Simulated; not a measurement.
# O8Mo2Cu, BLYP: a self-consistent calculation at fixed positions

Program: an electronic-structure code (development build), plane waves with its own PAW datasets. The cell is a crystal's, with a point defect. It was generated, and needn't be a real material.

## Input

Lengths are in Å, energies in eV and positions fractional. Keys for the starting density, mixing and convergence are left out.

```yaml
crystal:
  lattice:
    - [4.844386, -0.002403, -0.010267]
    - [-0.224428, 5.007683, -0.021783]
    - [-0.952396, 0.04071, 5.92894]
  atoms:
    - { symbol: O, position: [0.775305, 0.571299, 0.379738] }
    - { symbol: O, position: [0.22511, 0.413025, 0.645289] }
    - { symbol: Mo, position: [0.013678, 0.27485, 0.315657] }
    - { symbol: Mo, position: [0.992551, 0.718025, 0.665232] }
    - { symbol: O, position: [0.219367, 0.958211, 0.402775] }
    - { symbol: O, position: [0.791565, 0.071708, 0.597921] }
    - { symbol: Cu, position: [0.50964, 0.259702, 0.840174] }
    - { symbol: O, position: [0.243876, 0.423472, 0.137871] }
    - { symbol: O, position: [0.761942, 0.578393, 0.858034] }
    - { symbol: O, position: [0.740195, 0.126164, 0.138283] }
    - { symbol: O, position: [0.269365, 0.939819, 0.884137] }
kpoints:
  mp_grid: { grid: [4, 4, 3], shift: [0.0, 0.0, 0.5] }
magnetization:
  spin_polarized: false
scf:
  occupations: { method: fermi_dirac, width: 0.0871 }
  lower_state_search: "off"
hamiltonian:
  pseudopotentials: { kind: paw }
  xc: blyp
basis:
  ecutwfc: 420
```

## Result

- Free energy: -21121.4995 eV per cell, -1920.1363 eV per atom (its zero depends on the PAW datasets)
- Energy extrapolated to zero smearing: -21121.3935 eV per cell
- Valence electrons: 95
- k-points at the start of the run: 26
- Spin: not polarised

Electrons near each atom are the smooth valence density's integral over a sphere (radii in Å: O 0.95, Mo 1.40, Cu 1.40). The spheres may overlap, only waves up to 11 Å⁻¹ are summed, and the values aren't ionic charges.

| Atom | Electrons |
|---|---|
| O 1 | 5.61 |
| O 2 | 5.71 |
| Mo 3 | 13.80 |
| Mo 4 | 13.03 |
| O 5 | 5.53 |
| O 6 | 5.48 |
| Cu 7 | 18.80 |
| O 8 | 5.58 |
| O 9 | 5.61 |
| O 10 | 5.73 |
| O 11 | 5.48 |

Long-wave Fourier components of the smooth valence density, as its integral over the cell times exp(-iG·r), in electrons:

| h k l | d, Å | Re | Im |
|---|---|---|---|
| 0 0 1 | 5.927 | -2.79 | 14.0 |
| 0 1 0 | 5.008 | -4.92 | -20.0 |
| 1 0 0 | 4.777 | 7.83 | 0.52 |
| 1 0 -1 | 4.050 | -19.5 | 13.1 |
| 0 1 1 | 3.830 | -5.36 | -10.7 |
| 0 1 -1 | 3.821 | 4.03 | -8.30 |
| 1 -1 0 | 3.535 | -1.85 | -16.4 |
| 1 0 1 | 3.458 | -19.5 | -13.4 |
| 1 1 0 | 3.382 | -3.40 | 12.9 |
| 1 -1 -1 | 3.211 | -27.9 | -8.16 |
| 1 1 -1 | 3.091 | 25.7 | 7.30 |
| 0 0 2 | 2.963 | -14.5 | 11.9 |
| 1 -1 1 | 2.887 | 22.8 | -6.32 |
| 1 1 1 | 2.805 | -20.0 | 6.75 |

This state isn't known to be the ground state.
